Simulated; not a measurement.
# Gd4Si4, a composed functional: a self-consistent calculation at fixed positions

Program: an electronic-structure code (development build), plane waves with its own PAW datasets. The cell is strained, with displaced atoms. It was generated, and needn't be a real material.

## Input

Lengths are in Å, energies in eV and positions fractional. Keys for the starting density, mixing and convergence are left out.

```yaml
crystal:
  lattice:
    - [7.963653, -0.162404, -0.126109]
    - [-0.078584, 3.838446, 0.069133]
    - [-0.090995, 0.10309, 5.73098]
  atoms:
    - { symbol: Gd, position: [0.17821, 0.285807, 0.413035] }
    - { symbol: Gd, position: [0.312881, 0.723614, 0.880686] }
    - { symbol: Gd, position: [0.692651, 0.201246, 0.091314] }
    - { symbol: Gd, position: [0.815879, 0.736841, 0.603735] }
    - { symbol: Si, position: [0.519028, 0.286252, 0.617255] }
    - { symbol: Si, position: [0.980422, 0.79684, 0.132499] }
    - { symbol: Si, position: [0.03679, 0.265199, 0.881766] }
    - { symbol: Si, position: [0.486634, 0.794072, 0.367639] }
kpoints:
  mp_grid: { grid: [3, 5, 3], shift: [0.0, 0.5, 0.0] }
magnetization:
  spin_polarized: false
scf:
  occupations: { method: fermi_dirac }
  lower_state_search: standard
hamiltonian:
  pseudopotentials: { kind: paw }
  xc: { exchange: r2scan, correlation: pbesol }
basis:
  ecutwfc: 500
```

## Result

- Free energy: -39969.2127 eV per cell, -4996.1516 eV per atom (its zero depends on the PAW datasets)
- Energy extrapolated to zero smearing: -39968.9715 eV per cell
- Valence electrons: 88
- k-points at the start of the run: 23
- Spin: not polarised

Electrons near each atom are the smooth valence density's integral over a sphere (radii in Å: Gd 1.40, Si 1.40). The spheres may overlap, only waves up to 11 Å⁻¹ are summed, and the values aren't ionic charges.

| Atom | Electrons |
|---|---|
| Gd 1 | 15.94 |
| Gd 2 | 15.95 |
| Gd 3 | 15.95 |
| Gd 4 | 15.93 |
| Si 5 | 3.60 |
| Si 6 | 3.59 |
| Si 7 | 3.62 |
| Si 8 | 3.58 |

Long-wave Fourier components of the smooth valence density, as its integral over the cell times exp(-iG·r), in electrons:

| h k l | d, Å | Re | Im |
|---|---|---|---|
| 1 0 0 | 7.956 | 1.60 | 0.22 |
| 0 0 1 | 5.726 | -1.18 | 3.04 |
| 1 0 -1 | 4.716 | -12.7 | 2.60 |
| 1 0 1 | 4.582 | -8.98 | 1.06 |
| 2 0 0 | 3.978 | -27.8 | -0.55 |
| 0 1 0 | 3.834 | -1.64 | 0.59 |
| 1 -1 0 | 3.509 | -1.69 | 7.49 |
| 1 1 0 | 3.401 | -1.89 | 5.71 |
| 2 0 -1 | 3.315 | 17.3 | 2.57 |
| 0 1 1 | 3.239 | -17.1 | -3.86 |
| 2 0 1 | 3.221 | -19.0 | -1.60 |
| 0 1 -1 | 3.136 | 25.7 | 2.82 |
| 1 -1 -1 | 3.055 | -32.1 | 1.12 |
| 1 1 1 | 2.948 | 32.4 | 4.69 |

This state isn't known to be the ground state.
